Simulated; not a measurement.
# SrCoO2, a composed functional: a self-consistent calculation at fixed positions

Program: an electronic-structure code (development build), plane waves with its own PAW datasets. The cell is a known structure type with other elements put in, at an estimated volume. It was generated, and needn't be a real material.

## Input

Lengths are in Å, energies in eV and positions fractional. Keys for the starting density, mixing and convergence are left out.

```yaml
crystal:
  lattice:
    - [1.626637, 2.817414, 0.0]
    - [-1.626637, 2.817414, 0.0]
    - [0.0, -1.878276, 5.41208]
  atoms:
    - { symbol: Sr, position: [0.5, 0.5, 0.5] }
    - { symbol: Co, position: [0.0, 0.0, 0.0], spin: 3.0 }
    - { symbol: O, position: [0.2592, 0.2592, 0.7776] }
    - { symbol: O, position: [0.7408, 0.7408, 0.2224] }
kpoints:
  mp_grid: { grid: [4, 4, 2], shift: [0, 0, 0] }
magnetization:
  spin_polarized: true
scf:
  occupations: { method: fermi_dirac }
hamiltonian:
  pseudopotentials: { kind: paw }
  xc: { preset: r2scan0, exx: 0.25 }
basis:
  ecutwfc: 500
```

## Result

The hybrid ran on the mesh above. Its free energy and density were then corrected to a 6×6×4 mesh, by adding the change that an r2SCAN run showed between the two meshes.

- Free energy: -9823.6034 eV per cell, -2455.9008 eV per atom (its zero depends on the PAW datasets)
- Valence electrons: 39
- k-points at the start of the run: 14
- Spin: collinear
- Total spin moment of the cell: about 3.0 μB

Electrons near each atom are the smooth valence density's integral over a sphere (radii in Å: Sr 1.40, Co 1.39, O 0.95). The spheres may overlap, only waves up to 11 Å⁻¹ are summed, and the values aren't ionic charges. The spin moments are the program's own, from other spheres that don't overlap.

| Atom | Electrons | Spin moment, μB |
|---|---|---|
| Sr 1 | 8.31 | 0.00 |
| Co 2 | 16.04 | 2.71 |
| O 3 | 5.75 | 0.11 |
| O 4 | 5.75 | 0.11 |

Long-wave Fourier components of the smooth valence density, as its integral over the cell times exp(-iG·r), in electrons:

| h k l | d, Å | Re | Im |
|---|---|---|---|
| 0 0 1 | 5.412 | 9.55 | 0.00 |
| 1 1 -1 | 2.776 | 7.21 | 0.00 |
| 0 1 0 | 2.776 | 7.19 | 0.00 |
| 1 0 0 | 2.776 | 7.19 | 0.00 |
| 0 0 2 | 2.706 | 7.80 | 0.00 |
| 1 1 0 | 2.662 | 7.37 | 0.00 |
| 0 1 -1 | 2.662 | 7.33 | 0.00 |
| 1 0 -1 | 2.662 | 7.33 | 0.00 |
| 1 1 -2 | 2.314 | 21.1 | 0.00 |
| 0 1 1 | 2.314 | 21.1 | 0.00 |
| 1 0 1 | 2.314 | 21.1 | 0.00 |
| 0 1 -2 | 2.128 | 5.56 | 0.00 |
| 1 0 -2 | 2.128 | 5.56 | 0.00 |
| 1 1 1 | 2.128 | 5.65 | 0.00 |

This state isn't known to be the ground state. A hybrid can settle in a wrong state on a partly filled d or f shell, so these values are doubtful.
